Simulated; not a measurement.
# Bi2V2O8, r2SCAN: a self-consistent calculation at fixed positions

Program: an electronic-structure code (development build), plane waves with its own PAW datasets. The cell is a slab in vacuum. It was generated, and needn't be a real material.

## Input

Lengths are in Å, energies in eV and positions fractional. Keys for the starting density, mixing and convergence are left out.

```yaml
crystal:
  lattice:
    - [10.039755, 0.0, 0.0]
    - [-0.837152, -6.832261, 0.0]
    - [0.0, 0.0, 18.8890257]
  atoms:
    - { symbol: Bi, position: [0.345041, 0.12448, 0.52338755] }
    - { symbol: Bi, position: [0.988314, 0.309814, 0.55000326] }
    - { symbol: V, position: [0.064984, 0.810255, 0.46593129] }
    - { symbol: V, position: [0.709549, 0.991395, 0.492348] }
    - { symbol: O, position: [0.23524, 0.851397, 0.47867121] }
    - { symbol: O, position: [0.977971, 0.576709, 0.46598551] }
    - { symbol: O, position: [0.513736, 0.970982, 0.47831849] }
    - { symbol: O, position: [0.786068, 0.218329, 0.48303021] }
    - { symbol: O, position: [0.35238, 0.516145, 0.54549892] }
    - { symbol: O, position: [0.149104, 0.24124, 0.44999674] }
    - { symbol: O, position: [0.001248, 0.956897, 0.52819877] }
    - { symbol: O, position: [0.613213, 0.541574, 0.50204981] }
kpoints:
  mp_grid: { grid: [2, 3, 1], shift: [0.5, 0.5, 0.0] }
magnetization:
  spin_polarized: false
scf:
  occupations: { method: gaussian, width: 0.0763 }
  lower_state_search: "off"
hamiltonian:
  pseudopotentials: { kind: paw }
  xc: r2scan
efield:
  axis: 3
  dipole_correction: true
  amplitude: -0.032
basis:
  ecutwfc: 500
```

## Result

- Free energy: -35185.5194 eV per cell, -2932.1266 eV per atom (its zero depends on the PAW datasets)
- Energy extrapolated to zero smearing: -35185.4898 eV per cell
- Valence electrons: 104
- k-points at the start of the run: 3
- Spin: not polarised

Electrons near each atom are the smooth valence density's integral over a sphere (radii in Å: Bi 1.40, V 1.40, O 0.95). The spheres may overlap, only waves up to 11 Å⁻¹ are summed, and the values aren't ionic charges.

| Atom | Electrons |
|---|---|
| Bi 1 | 12.46 |
| Bi 2 | 12.40 |
| V 3 | 13.72 |
| V 4 | 12.57 |
| O 5 | 5.67 |
| O 6 | 5.63 |
| O 7 | 5.51 |
| O 8 | 5.66 |
| O 9 | 5.22 |
| O 10 | 5.33 |
| O 11 | 5.65 |
| O 12 | 5.18 |

Long-wave Fourier components of the smooth valence density, as its integral over the cell times exp(-iG·r), in electrons:

| h k l | d, Å | Re | Im |
|---|---|---|---|
| 0 0 1 | 18.889 | -101 | 0.68 |
| 1 0 0 | 9.965 | 16.9 | -8.01 |
| 0 0 2 | 9.444 | 91.0 | -0.81 |
| 1 0 1 | 8.814 | -14.9 | 6.35 |
| 1 0 -1 | 8.814 | -16.4 | 8.23 |
| 1 0 2 | 6.855 | 10.9 | -3.27 |
| 1 0 -2 | 6.855 | 13.8 | -7.24 |
| 0 1 0 | 6.832 | 19.2 | -8.95 |
| 0 1 1 | 6.425 | -13.8 | 5.60 |
| 0 1 -1 | 6.425 | -24.5 | 10.7 |
| 0 0 3 | 6.296 | -77.0 | 0.09 |
| 1 -1 0 | 5.985 | -6.71 | -0.23 |
| 1 -1 1 | 5.705 | 2.49 | 2.91 |
| 1 -1 -1 | 5.705 | 10.8 | -1.56 |

This state isn't known to be the ground state.
